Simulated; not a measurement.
# Pr5Sb5Tl2Pt6, PBE: a self-consistent calculation at fixed positions

Program: an electronic-structure code (development build), plane waves with its own PAW datasets. The cell is a stack of two films. It was generated, and needn't be a real material.

## Input

Lengths are in Å, energies in eV and positions fractional. Keys for the starting density, mixing and convergence are left out.

```yaml
crystal:
  lattice:
    - [4.017877, -0.001109, 0.000389]
    - [-0.001295, 4.693685, 0.001497]
    - [0.002154, 0.007098, 22.246187]
  atoms:
    - { symbol: Pr, position: [0.18261, 0.006171, 0.050186] }
    - { symbol: Pr, position: [0.215983, 0.397846, 0.180339] }
    - { symbol: Pr, position: [0.21065, 0.747002, 0.299589] }
    - { symbol: Pr, position: [0.133637, 0.165161, 0.426366] }
    - { symbol: Pr, position: [0.236035, 0.505215, 0.541992] }
    - { symbol: Sb, position: [0.6954, 0.41975, 0.074127] }
    - { symbol: Sb, position: [0.73002, 0.904684, 0.18216] }
    - { symbol: Sb, position: [0.696747, 0.317111, 0.298222] }
    - { symbol: Sb, position: [0.790055, 0.627295, 0.42797] }
    - { symbol: Sb, position: [0.657502, 0.995992, 0.554187] }
    - { symbol: Tl, position: [0.160321, 0.484989, 0.744616] }
    - { symbol: Tl, position: [0.091134, 0.504213, 0.931875] }
    - { symbol: Pt, position: [0.193077, 0.958283, 0.646041] }
    - { symbol: Pt, position: [0.076159, 0.003965, 0.841616] }
    - { symbol: Pt, position: [0.69861, 0.455952, 0.662969] }
    - { symbol: Pt, position: [0.604145, 0.426394, 0.841788] }
    - { symbol: Pt, position: [0.579137, 0.993986, 0.753494] }
    - { symbol: Pt, position: [0.681849, 0.874896, 0.937023] }
kpoints:
  mp_grid: { grid: [5, 4, 1], shift: [0.0, 0.5, 0.0] }
magnetization:
  spin_polarized: false
scf:
  occupations: { method: fermi_dirac }
  lower_state_search: "off"
hamiltonian:
  pseudopotentials: { kind: paw }
  xc: pbe
basis:
  ecutwfc: 420
```

## Result

- Free energy: -165123.1501 eV per cell, -9173.5083 eV per atom (its zero depends on the PAW datasets)
- Energy extrapolated to zero smearing: -165122.1045 eV per cell
- Valence electrons: 274
- k-points at the start of the run: 10
- Spin: not polarised

Electrons near each atom are the smooth valence density's integral over a sphere (radii in Å: Pr 1.40, Sb 1.40, Tl 1.40, Pt 1.40). The spheres may overlap, only waves up to 11 Å⁻¹ are summed, and the values aren't ionic charges.

| Atom | Electrons |
|---|---|
| Pr 1 | 10.51 |
| Pr 2 | 10.64 |
| Pr 3 | 10.62 |
| Pr 4 | 10.71 |
| Pr 5 | 10.57 |
| Sb 6 | 13.33 |
| Sb 7 | 13.26 |
| Sb 8 | 13.33 |
| Sb 9 | 13.43 |
| Sb 10 | 13.23 |
| Tl 11 | 11.35 |
| Tl 12 | 11.48 |
| Pt 13 | 16.76 |
| Pt 14 | 16.80 |
| Pt 15 | 16.79 |
| Pt 16 | 16.82 |
| Pt 17 | 16.78 |
| Pt 18 | 16.96 |

Long-wave Fourier components of the smooth valence density, as its integral over the cell times exp(-iG·r), in electrons:

| h k l | d, Å | Re | Im |
|---|---|---|---|
| 0 0 1 | 22.246 | 4.93 | 36.3 |
| 0 0 2 | 11.123 | -18.6 | 3.44 |
| 0 0 3 | 7.415 | -6.35 | 5.64 |
| 0 0 4 | 5.561 | -13.5 | 3.93 |
| 0 1 0 | 4.694 | 2.04 | -2.16 |
| 0 1 1 | 4.593 | 2.52 | 12.6 |
| 0 1 -1 | 4.592 | 4.03 | -12.6 |
| 0 0 5 | 4.449 | -6.13 | -12.1 |
| 0 1 2 | 4.325 | -3.87 | 3.34 |
| 0 1 -2 | 4.323 | 4.49 | 15.1 |
| 1 0 0 | 4.018 | -2.53 | 23.6 |
| 0 1 3 | 3.967 | -19.0 | 12.9 |
| 0 1 -3 | 3.965 | 7.76 | -3.80 |
| 1 0 1 | 3.954 | 4.14 | -1.35 |

This state isn't known to be the ground state.
